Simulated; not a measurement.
# NaBeH3, r2SCAN: a self-consistent calculation at fixed positions

Program: an electronic-structure code (development build), plane waves with its own PAW datasets. The cell is strained, with displaced atoms. It was generated, and needn't be a real material.

## Input

Lengths are in Å, energies in eV and positions fractional. Keys for the starting density, mixing and convergence are left out.

```yaml
crystal:
  lattice:
    - [3.291169, -0.079343, 0.037944]
    - [-0.079343, 3.150106, 0.056351]
    - [0.037944, 0.056351, 3.234158]
  atoms:
    - { symbol: Na, position: [0.524912, 0.461813, 0.513201] }
    - { symbol: Be, position: [0.024444, 0.013637, 0.035748] }
    - { symbol: H, position: [0.979518, 0.023576, 0.434983] }
    - { symbol: H, position: [0.457621, 0.006867, 0.029687] }
    - { symbol: H, position: [0.025478, 0.529153, 0.991975] }
kpoints:
  mp_grid: { grid: [6, 6, 6], shift: [0.0, 0.0, 0.0] }
magnetization:
  spin_polarized: false
scf:
  occupations: { method: fermi_dirac, width: 0.0431 }
  lower_state_search: "off"
hamiltonian:
  pseudopotentials: { kind: paw }
  xc: r2scan
basis:
  ecutwfc: 500
```

## Result

- Free energy: -1629.9021 eV per cell, -325.9804 eV per atom (its zero depends on the PAW datasets)
- Energy extrapolated to zero smearing: -1629.9021 eV per cell
- Valence electrons: 14
- k-points at the start of the run: 112
- Spin: not polarised

Electrons near each atom are the smooth valence density's integral over a sphere (radii in Å: Na 1.40, Be 1.31, H 0.66). The spheres may overlap, only waves up to 11 Å⁻¹ are summed, and the values aren't ionic charges.

| Atom | Electrons |
|---|---|
| Na 1 | 8.54 |
| Be 2 | 2.58 |
| H 3 | 0.79 |
| H 4 | 0.76 |
| H 5 | 0.74 |

Long-wave Fourier components of the smooth valence density, as its integral over the cell times exp(-iG·r), in electrons:

| h k l | d, Å | Re | Im |
|---|---|---|---|
| 1 0 0 | 3.287 | -5.33 | 0.71 |
| 0 0 1 | 3.232 | -5.36 | -0.07 |
| 0 1 0 | 3.146 | -5.17 | -1.69 |
| 1 0 1 | 2.333 | 5.35 | -2.05 |
| 1 -1 0 | 2.332 | 5.03 | -2.40 |
| 0 1 1 | 2.296 | 5.30 | 0.56 |
| 1 0 -1 | 2.277 | 5.39 | -0.61 |
| 1 1 0 | 2.218 | 5.30 | 0.46 |
| 0 1 -1 | 2.215 | 5.07 | 2.45 |
| 1 -1 -1 | 1.899 | -6.26 | 1.45 |
| 1 -1 1 | 1.883 | -5.80 | 1.81 |
| 1 1 1 | 1.866 | -6.41 | -0.18 |
| 1 1 -1 | 1.794 | -6.02 | -0.60 |
| 2 0 0 | 1.644 | 5.23 | -1.17 |

This state isn't known to be the ground state.
